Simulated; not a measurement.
# Co3B2Ce, PBEsol +U: a self-consistent calculation at fixed positions

Program: an electronic-structure code (development build), plane waves with its own PAW datasets. The cell is strained, with displaced atoms. It was generated, and needn't be a real material.

## Input

Lengths are in Å, energies in eV and positions fractional. Keys for the starting density, mixing and convergence are left out.

```yaml
crystal:
  lattice:
    - [5.12934448, 0.02187705, -0.00779126]
    - [-2.54572618, 4.41638561, 0.00175343]
    - [-0.00467691, -0.00148484, 3.13262857]
  atoms:
    - { symbol: Co, position: [0.50337408, 0.00622259, 0.46728545], spin: 3.0 }
    - { symbol: Co, position: [0.47977594, 0.46763474, 0.54613756], spin: 3.0 }
    - { symbol: Co, position: [0.97181975, 0.49050178, 0.52993918], spin: 3.0 }
    - { symbol: B, position: [0.33430797, 0.67996371, 0.00710305], spin: 0.0 }
    - { symbol: B, position: [0.67275267, 0.33982918, 0.01630977], spin: 0.0 }
    - { symbol: Ce, position: [0.99789306, 0.00598491, 0.99321096], spin: 1.0 }
kpoints:
  mp_grid: { grid: [4, 4, 6], shift: [0.0, 0.0, 0.5] }
magnetization:
  spin_polarized: true
scf:
  occupations: { method: fermi_dirac }
hamiltonian:
  pseudopotentials: { kind: paw }
  xc: pbesol
  hubbard:
    projectors: all-electron-ortho-atomic
    sites:
      - { species: Ce, l: f, u_eff: 6.51 }
      - { species: Co, l: d, u_eff: 6.58 }
basis:
  ecutwfc: 420
```

## Result

- Free energy: -22057.2712 eV per cell, -3676.2119 eV per atom (its zero depends on the PAW datasets)
- Energy extrapolated to zero smearing: -22057.2285 eV per cell
- Valence electrons: 69
- k-points at the start of the run: 48
- Spin: collinear
- Total spin moment of the cell: about 0.5 μB

Electrons near each atom are the smooth valence density's integral over a sphere (radii in Å: Co 1.39, B 1.15, Ce 1.40). The spheres may overlap, only waves up to 11 Å⁻¹ are summed, and the values aren't ionic charges. The spin moments are the program's own, from other spheres that don't overlap.

| Atom | Electrons | Spin moment, μB |
|---|---|---|
| Co 1 | 17.19 | -1.66 |
| Co 2 | 17.11 | 1.72 |
| Co 3 | 17.17 | 1.65 |
| B 4 | 2.81 | 0.00 |
| B 5 | 2.99 | -0.04 |
| Ce 6 | 9.60 | -1.04 |

Long-wave Fourier components of the smooth valence density, as its integral over the cell times exp(-iG·r), in electrons:

| h k l | d, Å | Re | Im |
|---|---|---|---|
| 1 0 0 | 4.455 | -9.23 | 1.19 |
| 0 1 0 | 4.427 | -8.79 | -4.58 |
| 1 -1 0 | 4.422 | -9.31 | -2.81 |
| 0 0 1 | 3.133 | -29.6 | 3.44 |
| 1 1 0 | 2.568 | -6.47 | 1.45 |
| 1 0 -1 | 2.566 | 13.3 | -2.20 |
| 2 -1 0 | 2.565 | -5.72 | -3.74 |
| 1 0 1 | 2.559 | 13.5 | 0.67 |
| 1 -1 -1 | 2.559 | 13.3 | -1.24 |
| 0 1 -1 | 2.558 | 12.5 | 10.8 |
| 0 1 1 | 2.556 | 13.8 | -4.26 |
| 1 -1 1 | 2.554 | 14.1 | 6.20 |
| 1 -2 0 | 2.549 | -5.82 | 3.68 |
| 2 0 0 | 2.227 | 31.9 | 5.92 |

A later search on this cell and these settings reached a state 3.4 meV per atom lower, so the state above isn't the ground state. An open f shell has many self-consistent states, and a run often ends in a higher one.
